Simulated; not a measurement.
# WO6CoSr, PBE: a self-consistent calculation at fixed positions

Program: an electronic-structure code (development build), plane waves with its own PAW datasets. The cell is a crystal's, with a point defect. It was generated, and needn't be a real material.

## Input

Lengths are in Å, energies in eV and positions fractional. Keys for the starting density, mixing and convergence are left out.

```yaml
crystal:
  lattice:
    - [-0.003378, 4.056281, 4.018047]
    - [4.043681, -0.000395, 4.015063]
    - [4.050025, 4.05964, -0.006738]
  atoms:
    - { symbol: W, position: [0.996682, 0.001977, 0.996078] }
    - { symbol: O, position: [0.751213, 0.247856, 0.248648] }
    - { symbol: O, position: [0.247602, 0.751947, 0.249833] }
    - { symbol: O, position: [0.249688, 0.736468, 0.753837] }
    - { symbol: O, position: [0.750594, 0.252243, 0.751198] }
    - { symbol: O, position: [0.251728, 0.256656, 0.751075] }
    - { symbol: O, position: [0.746427, 0.748124, 0.2565] }
    - { symbol: Co, position: [0.497242, 0.499854, 0.499454] }
    - { symbol: Sr, position: [0.253332, 0.254894, 0.244577] }
kpoints:
  mp_grid: { grid: [4, 4, 4], shift: [0.5, 0.5, 0.5] }
magnetization:
  spin_polarized: false
scf:
  occupations: { method: fermi_dirac }
  lower_state_search: "off"
hamiltonian:
  pseudopotentials: { kind: paw }
  xc: pbe
basis:
  ecutwfc: 420
```

## Result

- Free energy: -22459.7369 eV per cell, -2495.5263 eV per atom (its zero depends on the PAW datasets)
- Energy extrapolated to zero smearing: -22459.6081 eV per cell
- Valence electrons: 77
- k-points at the start of the run: 32
- Spin: not polarised

Electrons near each atom are the smooth valence density's integral over a sphere (radii in Å: W 1.40, O 0.95, Co 1.39, Sr 1.40). The spheres may overlap, only waves up to 11 Å⁻¹ are summed, and the values aren't ionic charges.

| Atom | Electrons |
|---|---|
| W 1 | 12.54 |
| O 2 | 5.58 |
| O 3 | 5.57 |
| O 4 | 5.57 |
| O 5 | 5.59 |
| O 6 | 5.58 |
| O 7 | 5.59 |
| Co 8 | 16.81 |
| Sr 9 | 7.96 |

Long-wave Fourier components of the smooth valence density, as its integral over the cell times exp(-iG·r), in electrons:

| h k l | d, Å | Re | Im |
|---|---|---|---|
| 0 0 1 | 4.674 | -4.16 | -6.50 |
| 1 0 0 | 4.669 | -4.61 | -6.74 |
| 0 1 0 | 4.664 | -5.34 | -6.84 |
| 1 1 1 | 4.663 | -4.71 | 6.70 |
| 1 0 1 | 4.058 | 27.1 | 0.31 |
| 0 1 1 | 4.048 | 27.1 | -0.85 |
| 1 1 0 | 4.020 | 27.1 | 1.15 |
| 1 1 2 | 2.867 | 14.5 | 0.14 |
| 1 -1 0 | 2.865 | 14.5 | 0.95 |
| 0 1 -1 | 2.857 | 14.4 | -0.07 |
| 1 0 -1 | 2.856 | 14.4 | -0.31 |
| 2 1 1 | 2.855 | 14.4 | 1.27 |
| 1 2 1 | 2.849 | 14.4 | -0.35 |
| 1 0 2 | 2.446 | -5.80 | 3.61 |

This state isn't known to be the ground state.
